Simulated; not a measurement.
# EuAu2Si2, a composed functional: a self-consistent calculation at fixed positions

Program: an electronic-structure code (development build), plane waves with its own PAW datasets. The cell is a known structure type with other elements put in, at an estimated volume. It was generated, and needn't be a real material.

## Input

Lengths are in Å, energies in eV and positions fractional. Keys for the starting density, mixing and convergence are left out.

```yaml
crystal:
  lattice:
    - [0.0, 4.3672835, 0.0]
    - [4.3672835, 0.0, 0.0]
    - [2.18364175, 2.18364175, -5.29258153]
  atoms:
    - { symbol: Eu, position: [0.0, 0.0, 0.0] }
    - { symbol: Au, position: [0.75, 0.25, 0.5] }
    - { symbol: Au, position: [0.25, 0.75, 0.5] }
    - { symbol: Si, position: [0.375, 0.375, 0.25] }
    - { symbol: Si, position: [0.625, 0.625, 0.75] }
kpoints:
  mp_grid: { grid: [5, 5, 4], shift: [0.0, 0.0, 0.5] }
magnetization:
  spin_polarized: false
scf:
  occupations: { method: fermi_dirac, width: 0.059 }
  lower_state_search: "off"
hamiltonian:
  pseudopotentials: { kind: paw }
  xc:
    exchange: { pbe: { weight: 1.0, kappa: 0.859, mu: 0.1585 } }
    correlation: lda
basis:
  ecutwfc: 420
```

## Result

- Free energy: -36331.4260 eV per cell, -7266.2852 eV per atom (its zero depends on the PAW datasets)
- Energy extrapolated to zero smearing: -36331.2981 eV per cell
- Valence electrons: 63
- k-points at the start of the run: 30
- Spin: not polarised

Electrons near each atom are the smooth valence density's integral over a sphere (radii in Å: Eu 1.40, Au 1.40, Si 1.40). The spheres may overlap, only waves up to 11 Å⁻¹ are summed, and the values aren't ionic charges.

| Atom | Electrons |
|---|---|
| Eu 1 | 14.70 |
| Au 2 | 18.04 |
| Au 3 | 18.04 |
| Si 4 | 3.42 |
| Si 5 | 3.42 |

Long-wave Fourier components of the smooth valence density, as its integral over the cell times exp(-iG·r), in electrons:

| h k l | d, Å | Re | Im |
|---|---|---|---|
| 0 0 1 | 5.293 | -18.5 | 0.00 |
| 0 1 0 | 4.037 | 9.13 | 0.00 |
| 0 1 1 | 4.037 | 9.12 | 0.00 |
| 1 0 0 | 4.037 | 9.13 | 0.00 |
| 1 0 1 | 4.037 | 9.12 | 0.00 |
| 1 1 1 | 3.088 | -11.9 | 0.00 |
| 1 -1 0 | 3.088 | -11.9 | 0.00 |
| 0 1 2 | 2.745 | 9.96 | 0.00 |
| 0 1 -1 | 2.745 | 9.96 | 0.00 |
| 1 0 2 | 2.745 | 9.96 | 0.00 |
| 1 0 -1 | 2.745 | 9.96 | 0.00 |
| 1 1 0 | 2.667 | 29.5 | 0.00 |
| 1 1 2 | 2.667 | 29.5 | 0.00 |
| 1 -1 1 | 2.667 | 29.5 | 0.00 |

A later search on this cell and these settings reached a state 12 meV per atom lower, so the state above isn't the ground state.
